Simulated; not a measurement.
# Cs2PdC2, a composed functional: a self-consistent calculation at fixed positions

Program: an electronic-structure code (development build), plane waves with its own PAW datasets. The cell matches entry 1526416 of the Crystallography Open Database, at 1.023 times its volume per atom.

## Input

Lengths are in Å, energies in eV and positions fractional. Keys for the starting density, mixing and convergence are left out.

```yaml
crystal:
  lattice:
    - [2.833568, 4.907883, 0.0]
    - [-2.833568, 4.907883, 0.0]
    - [0.0, 0.0, 5.338612]
  atoms:
    - { symbol: Cs, position: [0.3333, 0.3334, 0.2736] }
    - { symbol: Cs, position: [0.6667, 0.6666, 0.7264] }
    - { symbol: Pd, position: [0.0, 0.0, 0.0] }
    - { symbol: C, position: [0.0, 0.0, 0.3811] }
    - { symbol: C, position: [0.0, 0.0, 0.6189] }
kpoints:
  mp_grid: { grid: [4, 4, 4], shift: [0.0, 0.0, 0.0] }
magnetization:
  spin_polarized: false
scf:
  occupations: { method: fermi_dirac }
  lower_state_search: "off"
hamiltonian:
  pseudopotentials: { kind: paw }
  xc: { exchange: { rpw86: 0.24, b88: 0.76 }, correlation: pbesol }
basis:
  ecutwfc: 420
```

## Result

- Free energy: -18936.5663 eV per cell, -3787.3133 eV per atom (its zero depends on the PAW datasets)
- Energy extrapolated to zero smearing: -18936.5662 eV per cell
- Valence electrons: 44
- k-points at the start of the run: 24
- Spin: not polarised

Electrons near each atom are the smooth valence density's integral over a sphere (radii in Å: Cs 1.40, Pd 1.40, C 1.06). The spheres may overlap, only waves up to 11 Å⁻¹ are summed, and the values aren't ionic charges.

| Atom | Electrons |
|---|---|
| Cs 1 | 6.69 |
| Cs 2 | 6.69 |
| Pd 3 | 17.49 |
| C 4 | 4.24 |
| C 5 | 4.24 |

Long-wave Fourier components of the smooth valence density, as its integral over the cell times exp(-iG·r), in electrons:

| h k l | d, Å | Re | Im |
|---|---|---|---|
| 0 0 1 | 5.339 | 8.78 | 0.00 |
| 0 1 0 | 4.908 | 16.4 | 0.00 |
| 1 0 0 | 4.908 | 16.4 | 0.00 |
| 1 1 0 | 4.908 | 16.4 | 0.00 |
| 0 1 1 | 3.613 | 2.67 | 0.00 |
| 0 1 -1 | 3.613 | 16.9 | 0.00 |
| 1 1 1 | 3.613 | 16.9 | 0.00 |
| 1 1 -1 | 3.613 | 2.66 | 0.00 |
| 1 0 1 | 3.613 | 2.66 | 0.00 |
| 1 0 -1 | 3.613 | 16.9 | 0.00 |
| 1 2 0 | 2.834 | 20.6 | 0.00 |
| 1 -1 0 | 2.834 | 20.6 | 0.00 |
| 2 1 0 | 2.834 | 20.6 | 0.00 |
| 0 0 2 | 2.669 | 6.61 | 0.00 |

This state isn't known to be the ground state.
